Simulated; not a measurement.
# Sc4F12Ag, a composed functional: a self-consistent calculation at fixed positions

Program: an electronic-structure code (development build), plane waves with its own PAW datasets. The cell is a crystal's, with a point defect. It was generated, and needn't be a real material.

## Input

Lengths are in Å, energies in eV and positions fractional. Keys for the starting density, mixing and convergence are left out.

```yaml
crystal:
  lattice:
    - [5.181541, 3.040936, -4.864094]
    - [-2.616548, 4.619667, 0.008766]
    - [2.537057, 1.503072, 4.792997]
  atoms:
    - { symbol: Sc, position: [0.007725, 0.996057, 0.998261] }
    - { symbol: Sc, position: [0.498708, 0.492761, 0.503835] }
    - { symbol: Sc, position: [0.996777, 0.49497, 0.504846] }
    - { symbol: Sc, position: [0.501526, 0.996597, 0.003429] }
    - { symbol: F, position: [0.051304, 0.298486, 0.798124] }
    - { symbol: F, position: [0.550433, 0.803641, 0.30474] }
    - { symbol: F, position: [0.455004, 0.305622, 0.203403] }
    - { symbol: F, position: [0.946065, 0.796774, 0.707833] }
    - { symbol: F, position: [0.248946, 0.905199, 0.004952] }
    - { symbol: F, position: [0.7531, 0.396689, 0.506073] }
    - { symbol: F, position: [0.456829, 0.195741, 0.697257] }
    - { symbol: F, position: [0.948128, 0.701478, 0.197811] }
    - { symbol: F, position: [0.048304, 0.206667, 0.302103] }
    - { symbol: F, position: [0.55215, 0.688045, 0.798764] }
    - { symbol: F, position: [0.251596, 0.606206, 0.504523] }
    - { symbol: F, position: [0.751126, 0.105255, 0.999289] }
    - { symbol: Ag, position: [0.768644, 0.911473, 0.436958] }
kpoints:
  mp_grid: { grid: [3, 4, 3], shift: [0.0, 0.0, 0.0] }
magnetization:
  spin_polarized: false
scf:
  occupations: { method: fermi_dirac }
  lower_state_search: "off"
hamiltonian:
  pseudopotentials: { kind: paw }
  xc: { exchange: r2scan, correlation: pbe }
basis:
  ecutwfc: 500
```

## Result

- Free energy: -25909.9222 eV per cell, -1524.1131 eV per atom (its zero depends on the PAW datasets)
- Energy extrapolated to zero smearing: -25909.8012 eV per cell
- Valence electrons: 147
- k-points at the start of the run: 19
- Spin: not polarised

Electrons near each atom are the smooth valence density's integral over a sphere (radii in Å: Sc 1.40, F 0.96, Ag 1.40). The spheres may overlap, only waves up to 11 Å⁻¹ are summed, and the values aren't ionic charges.

| Atom | Electrons |
|---|---|
| Sc 1 | 10.29 |
| Sc 2 | 10.31 |
| Sc 3 | 10.31 |
| Sc 4 | 10.15 |
| F 5 | 6.82 |
| F 6 | 6.93 |
| F 7 | 6.81 |
| F 8 | 6.87 |
| F 9 | 6.82 |
| F 10 | 6.82 |
| F 11 | 6.82 |
| F 12 | 6.82 |
| F 13 | 6.80 |
| F 14 | 6.80 |
| F 15 | 6.80 |
| F 16 | 6.80 |
| Ag 17 | 18.53 |

Long-wave Fourier components of the smooth valence density, as its integral over the cell times exp(-iG·r), in electrons:

| h k l | d, Å | Re | Im |
|---|---|---|---|
| 1 0 0 | 7.665 | 2.01 | 18.0 |
| 0 0 1 | 5.580 | -15.5 | -5.56 |
| 0 1 0 | 5.308 | 13.5 | 7.90 |
| 1 0 -1 | 4.816 | -6.68 | -14.4 |
| 1 1 0 | 4.390 | -5.95 | 13.4 |
| 1 -1 0 | 4.339 | 9.13 | 11.2 |
| 1 0 1 | 4.258 | 4.41 | -14.6 |
| 0 1 1 | 3.872 | 36.0 | -12.0 |
| 2 0 0 | 3.833 | 30.4 | 2.79 |
| 0 1 -1 | 3.821 | 29.8 | -0.38 |
| 1 -1 -1 | 3.573 | -11.7 | -8.15 |
| 1 1 -1 | 3.561 | 0.92 | -14.3 |
| 2 0 -1 | 3.368 | 10.4 | -9.35 |
| 1 1 1 | 3.349 | 10.5 | -8.71 |

This state isn't known to be the ground state.
